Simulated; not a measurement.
# PdF2, r2SCAN: a self-consistent calculation at fixed positions

Program: an electronic-structure code (development build), plane waves with its own PAW datasets. The system is an isolated atom, molecule or cluster in a periodic box.

## Input

Lengths are in Å, energies in eV and positions fractional. Keys for the starting density, mixing and convergence are left out.

```yaml
crystal:
  lattice:
    - [11.686637, 0.0, 0.0]
    - [0.0, 11.7483, 0.0]
    - [0.0, 0.0, 15.402647]
  atoms:
    - { symbol: Pd, position: [0.502309711, 0.504430289, 0.496995499], spin: 1 }
    - { symbol: F, position: [0.506764809, 0.509353652, 0.374238303] }
    - { symbol: F, position: [0.493235191, 0.490646348, 0.625761697] }
kpoints:
  mp_grid: { grid: [1, 1, 1], shift: [0.0, 0.0, 0.0] }
magnetization:
  spin_polarized: true
scf:
  occupations: { method: fermi_dirac, width: 0.0324 }
hamiltonian:
  pseudopotentials: { kind: paw }
  xc: r2scan
basis:
  ecutwfc: 500
```

## Result

- Free energy: -8600.6764 eV per cell, -2866.8921 eV per atom (its zero depends on the PAW datasets)
- Energy extrapolated to zero smearing: -8600.6764 eV per cell
- Valence electrons: 32
- k-points at the start of the run: 1
- Spin: collinear
- Total spin moment of the cell: about 2.0 μB

Electrons near each atom are the smooth valence density's integral over a sphere (radii in Å: Pd 1.40, F 0.96). The spheres may overlap, only waves up to 11 Å⁻¹ are summed, and the values aren't ionic charges. The spin moments are the program's own, from other spheres that don't overlap.

| Atom | Electrons | Spin moment, μB |
|---|---|---|
| Pd 1 | 17.02 | 0.96 |
| F 2 | 6.66 | 0.24 |
| F 3 | 6.62 | 0.23 |

Long-wave Fourier components of the smooth valence density, as its integral over the cell times exp(-iG·r), in electrons:

| h k l | d, Å | Re | Im |
|---|---|---|---|
| 0 0 1 | 15.403 | -27.2 | -0.30 |
| 0 1 0 | 11.748 | -31.2 | 0.47 |
| 1 0 0 | 11.687 | -31.2 | 0.24 |
| 0 1 1 | 9.341 | 27.1 | -0.17 |
| 0 1 -1 | 9.341 | 25.9 | -0.75 |
| 1 0 1 | 9.310 | 27.0 | 0.05 |
| 1 0 -1 | 9.310 | 26.1 | -0.53 |
| 1 1 0 | 8.285 | 30.3 | -0.69 |
| 1 -1 0 | 8.285 | 30.4 | 0.22 |
| 0 0 2 | 7.701 | 16.0 | 0.58 |
| 1 1 1 | 7.297 | -26.8 | 0.39 |
| 1 1 -1 | 7.297 | -24.8 | 0.96 |
| 1 -1 1 | 7.297 | -25.7 | -0.50 |
| 1 -1 -1 | 7.297 | -26.0 | 0.07 |

This state isn't known to be the ground state.
